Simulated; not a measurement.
# Rh4Sr2, PBE: a self-consistent calculation at fixed positions

Program: an electronic-structure code (development build), plane waves with its own PAW datasets. The cell matches entry 1523824 of the Crystallography Open Database, at 1.037 times its volume per atom.

## Input

Lengths are in Å, energies in eV and positions fractional. Keys for the starting density, mixing and convergence are left out.

```yaml
crystal:
  lattice:
    - [0.0, 3.894687, 3.894687]
    - [3.894687, 0.0, 3.894687]
    - [3.894687, 3.894687, 0.0]
  atoms:
    - { symbol: Rh, position: [0.625, 0.625, 0.625] }
    - { symbol: Rh, position: [0.125, 0.625, 0.625] }
    - { symbol: Rh, position: [0.625, 0.625, 0.125] }
    - { symbol: Rh, position: [0.625, 0.125, 0.625] }
    - { symbol: Sr, position: [0.0, 0.0, 0.0] }
    - { symbol: Sr, position: [0.25, 0.25, 0.25] }
kpoints:
  mp_grid: { grid: [4, 4, 4], shift: [0.0, 0.0, 0.0] }
magnetization:
  spin_polarized: false
scf:
  occupations: { method: cold, width: 0.0102 }
  lower_state_search: "off"
hamiltonian:
  pseudopotentials: { kind: paw }
  xc: pbe
basis:
  ecutwfc: 420
```

## Result

- Free energy: -32701.2743 eV per cell, -5450.2124 eV per atom (its zero depends on the PAW datasets)
- Energy extrapolated to zero smearing: -32701.2740 eV per cell
- Valence electrons: 88
- k-points at the start of the run: 8
- Spin: not polarised

Electrons near each atom are the smooth valence density's integral over a sphere (radii in Å: Rh 1.40, Sr 1.40). The spheres may overlap, only waves up to 11 Å⁻¹ are summed, and the values aren't ionic charges.

| Atom | Electrons |
|---|---|
| Rh 1 | 16.19 |
| Rh 2 | 16.19 |
| Rh 3 | 16.19 |
| Rh 4 | 16.19 |
| Sr 5 | 8.18 |
| Sr 6 | 8.18 |

Long-wave Fourier components of the smooth valence density, as its integral over the cell times exp(-iG·r), in electrons:

| h k l | d, Å | Re | Im |
|---|---|---|---|
| 0 0 1 | 4.497 | -12.6 | 12.6 |
| 0 1 0 | 4.497 | -12.6 | 12.6 |
| 1 0 0 | 4.497 | -12.6 | 12.6 |
| 1 1 1 | 4.497 | -12.6 | -12.6 |
| 0 1 -1 | 2.754 | 8.12 | 0.00 |
| 1 0 -1 | 2.754 | 8.12 | 0.00 |
| 1 1 2 | 2.754 | 8.12 | 0.00 |
| 1 2 1 | 2.754 | 8.12 | 0.00 |
| 1 -1 0 | 2.754 | 8.12 | 0.00 |
| 2 1 1 | 2.754 | 8.12 | 0.00 |
| 0 1 2 | 2.349 | 15.1 | 15.1 |
| 0 2 1 | 2.349 | 15.1 | 15.1 |
| 1 0 2 | 2.349 | 15.1 | 15.1 |
| 1 1 -1 | 2.349 | 15.1 | -15.1 |

This state isn't known to be the ground state.
